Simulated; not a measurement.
# F6PtEu2, a composed functional: a self-consistent calculation at fixed positions

Program: an electronic-structure code (development build), plane waves with its own PAW datasets. The cell is a known structure type with other elements put in, at an estimated volume. It was generated, and needn't be a real material.

## Input

Lengths are in Å, energies in eV and positions fractional. Keys for the starting density, mixing and convergence are left out.

```yaml
crystal:
  lattice:
    - [5.71360895, 0.0, 0.0]
    - [-2.85680498, 4.94813422, 0.0]
    - [0.0, 0.0, 4.60262979]
  atoms:
    - { symbol: F, position: [0.15, 0.85, 0.25] }
    - { symbol: F, position: [0.15, 0.3, 0.25] }
    - { symbol: F, position: [0.7, 0.85, 0.25] }
    - { symbol: F, position: [0.85, 0.15, 0.75] }
    - { symbol: F, position: [0.3, 0.15, 0.75] }
    - { symbol: F, position: [0.85, 0.7, 0.75] }
    - { symbol: Pt, position: [0.0, 0.0, 0.0] }
    - { symbol: Eu, position: [0.3333, 0.6667, 0.74] }
    - { symbol: Eu, position: [0.6667, 0.3333, 0.26] }
kpoints:
  mp_grid: { grid: [4, 4, 4], shift: [0.0, 0.0, 0.0] }
magnetization:
  spin_polarized: false
scf:
  occupations: { method: cold, width: 0.0478 }
  lower_state_search: "off"
hamiltonian:
  pseudopotentials: { kind: paw }
  xc:
    exchange: { pbe: { weight: 1.0, kappa: 0.474, mu: 0.2479 } }
    correlation: lyp
basis:
  ecutwfc: 420
```

## Result

- Free energy: -34920.4417 eV per cell, -3880.0491 eV per atom (its zero depends on the PAW datasets)
- Energy extrapolated to zero smearing: -34920.4386 eV per cell
- Valence electrons: 94
- k-points at the start of the run: 24
- Spin: not polarised

Electrons near each atom are the smooth valence density's integral over a sphere (radii in Å: F 0.96, Pt 1.40, Eu 1.40). The spheres may overlap, only waves up to 11 Å⁻¹ are summed, and the values aren't ionic charges.

| Atom | Electrons |
|---|---|
| F 1 | 6.78 |
| F 2 | 6.78 |
| F 3 | 6.78 |
| F 4 | 6.78 |
| F 5 | 6.78 |
| F 6 | 6.78 |
| Pt 7 | 18.50 |
| Eu 8 | 14.71 |
| Eu 9 | 14.71 |

Long-wave Fourier components of the smooth valence density, as its integral over the cell times exp(-iG·r), in electrons:

| h k l | d, Å | Re | Im |
|---|---|---|---|
| 0 1 0 | 4.948 | 12.4 | 0.00 |
| 1 0 0 | 4.948 | 12.4 | 0.00 |
| 1 -1 0 | 4.948 | 12.4 | 0.00 |
| 0 0 1 | 4.603 | 12.4 | 0.00 |
| 0 1 1 | 3.370 | 1.73 | 0.00 |
| 0 1 -1 | 3.370 | 23.1 | 0.00 |
| 1 0 1 | 3.370 | 23.1 | 0.00 |
| 1 0 -1 | 3.370 | 1.73 | 0.00 |
| 1 -1 1 | 3.370 | 1.74 | 0.00 |
| 1 -1 -1 | 3.370 | 23.1 | 0.00 |
| 1 1 0 | 2.857 | 19.4 | 0.00 |
| 1 -2 0 | 2.857 | 19.4 | 0.00 |
| 2 -1 0 | 2.857 | 19.4 | 0.00 |
| 0 2 0 | 2.474 | -13.1 | 0.00 |

A later search on this cell and these settings reached a state 15 meV per atom lower, so the state above isn't the ground state.
